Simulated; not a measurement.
# Mg3O4, PBE: a self-consistent calculation at fixed positions

Program: an electronic-structure code (development build), plane waves with its own PAW datasets. The cell is a crystal's, with a point defect. It was generated, and needn't be a real material.

## Input

Lengths are in Å, energies in eV and positions fractional. Keys for the starting density, mixing and convergence are left out.

```yaml
crystal:
  lattice:
    - [-2.121561, 2.101792, 4.271132]
    - [2.101114, -2.136718, 4.278372]
    - [2.110014, 2.117932, -0.013843]
  atoms:
    - { symbol: Mg, position: [0.976749, 0.476998, 0.528088] }
    - { symbol: Mg, position: [0.543075, 0.967527, 0.519744] }
    - { symbol: Mg, position: [0.528612, 0.423251, 0.984127] }
    - { symbol: O, position: [0.237129, 0.223045, 0.974107] }
    - { symbol: O, position: [0.255074, 0.765841, 0.499876] }
    - { symbol: O, position: [0.755304, 0.258945, 0.516392] }
    - { symbol: O, position: [0.782714, 0.749589, 0.960195] }
kpoints:
  mp_grid: { grid: [4, 4, 6], shift: [0.0, 0.0, 0.0] }
magnetization:
  spin_polarized: false
scf:
  occupations: { method: fermi_dirac }
  lower_state_search: "off"
hamiltonian:
  pseudopotentials: { kind: paw }
  xc: pbe
basis:
  ecutwfc: 420
```

## Result

- Free energy: -8042.6619 eV per cell, -1148.9517 eV per atom (its zero depends on the PAW datasets)
- Energy extrapolated to zero smearing: -8042.5429 eV per cell
- Valence electrons: 54
- k-points at the start of the run: 52
- Spin: not polarised

Electrons near each atom are the smooth valence density's integral over a sphere (radii in Å: Mg 1.40, O 0.95). The spheres may overlap, only waves up to 11 Å⁻¹ are summed, and the values aren't ionic charges.

| Atom | Electrons |
|---|---|
| Mg 1 | 9.93 |
| Mg 2 | 9.68 |
| Mg 3 | 9.83 |
| O 4 | 5.59 |
| O 5 | 5.37 |
| O 6 | 5.72 |
| O 7 | 5.67 |

Long-wave Fourier components of the smooth valence density, as its integral over the cell times exp(-iG·r), in electrons:

| h k l | d, Å | Re | Im |
|---|---|---|---|
| 0 1 0 | 4.907 | -6.35 | -3.45 |
| 1 0 0 | 4.896 | -6.42 | 5.02 |
| 1 1 0 | 4.275 | -7.91 | -0.80 |
| 1 -1 0 | 2.991 | -7.83 | -2.92 |
| 0 0 1 | 2.990 | -7.07 | 5.20 |
| 1 2 0 | 2.575 | -7.33 | -3.33 |
| 2 1 0 | 2.570 | -9.32 | -5.56 |
| 0 1 -1 | 2.563 | -5.63 | -2.45 |
| 1 0 -1 | 2.554 | -4.15 | -1.72 |
| 1 0 1 | 2.549 | -6.69 | -1.80 |
| 0 1 1 | 2.544 | -4.88 | -4.19 |
| 1 1 -1 | 2.461 | 3.74 | 6.48 |
| 0 2 0 | 2.454 | 0.84 | 9.71 |
| 2 0 0 | 2.448 | 2.94 | -2.34 |

This state isn't known to be the ground state.
